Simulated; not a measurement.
# Ca2Sb2Se4Mn2, a composed functional: a self-consistent calculation at fixed positions

Program: an electronic-structure code (development build), plane waves with its own PAW datasets. The cell is a known structure type with other elements put in, then strained and with its atoms displaced. It was generated, and needn't be a real material.

## Input

Lengths are in Å, energies in eV and positions fractional. Keys for the starting density, mixing and convergence are left out.

```yaml
crystal:
  lattice:
    - [-0.039677, 3.64509, 0.030056]
    - [6.338621, -1.888016, -0.229057]
    - [0.537196, -0.077436, -9.571867]
  atoms:
    - { symbol: Ca, position: [0.354029, 0.720788, 0.912297] }
    - { symbol: Ca, position: [0.638558, 0.275358, 0.070424] }
    - { symbol: Sb, position: [0.283156, 0.584255, 0.3196] }
    - { symbol: Sb, position: [0.70513, 0.420053, 0.686517] }
    - { symbol: Se, position: [0.07624, 0.159524, 0.745409] }
    - { symbol: Se, position: [0.949933, 0.858752, 0.253611] }
    - { symbol: Se, position: [0.374308, 0.73047, 0.556714] }
    - { symbol: Se, position: [0.636364, 0.26159, 0.447191] }
    - { symbol: Mn, position: [0.008081, 0.011049, 0.487746] }
    - { symbol: Mn, position: [0.016087, 0.010985, 0.015467] }
kpoints:
  mp_grid: { grid: [5, 3, 2], shift: [0.0, 0.0, 0.0] }
magnetization:
  spin_polarized: false
scf:
  occupations: { method: fermi_dirac }
  lower_state_search: "off"
hamiltonian:
  pseudopotentials: { kind: paw }
  xc:
    exchange: { pbe: { weight: 1.0, kappa: 1.179, mu: 0.1478 } }
    correlation: pbesol
basis:
  ecutwfc: 420
```

## Result

- Free energy: -45984.3086 eV per cell, -4598.4309 eV per atom (its zero depends on the PAW datasets)
- Energy extrapolated to zero smearing: -45984.1166 eV per cell
- Valence electrons: 144
- k-points at the start of the run: 16
- Spin: not polarised

Electrons near each atom are the smooth valence density's integral over a sphere (radii in Å: Ca 1.40, Sb 1.40, Se 1.40, Mn 1.40). The spheres may overlap, only waves up to 11 Å⁻¹ are summed, and the values aren't ionic charges.

| Atom | Electrons |
|---|---|
| Ca 1 | 8.48 |
| Ca 2 | 8.65 |
| Sb 3 | 13.23 |
| Sb 4 | 13.29 |
| Se 5 | 15.20 |
| Se 6 | 15.24 |
| Se 7 | 15.16 |
| Se 8 | 15.22 |
| Mn 9 | 14.57 |
| Mn 10 | 14.56 |

Long-wave Fourier components of the smooth valence density, as its integral over the cell times exp(-iG·r), in electrons:

| h k l | d, Å | Re | Im |
|---|---|---|---|
| 0 0 1 | 9.547 | -24.7 | -1.08 |
| 0 1 0 | 6.296 | 16.1 | -2.70 |
| 0 1 1 | 5.487 | 25.3 | -4.96 |
| 0 1 -1 | 5.052 | -7.98 | 3.87 |
| 0 0 2 | 4.774 | 11.8 | 0.25 |
| 0 1 2 | 3.979 | 14.3 | -3.09 |
| 0 1 -2 | 3.650 | 21.6 | -1.57 |
| 1 -1 0 | 3.519 | 13.7 | -0.12 |
| 1 0 0 | 3.482 | 15.7 | -3.30 |
| 1 -1 -1 | 3.345 | 14.2 | -0.81 |
| 1 0 1 | 3.282 | 11.2 | -4.47 |
| 1 -1 1 | 3.261 | 3.61 | -2.98 |
| 1 0 -1 | 3.260 | 7.38 | 3.34 |
| 0 0 3 | 3.183 | 8.64 | -6.07 |

This state isn't known to be the ground state.
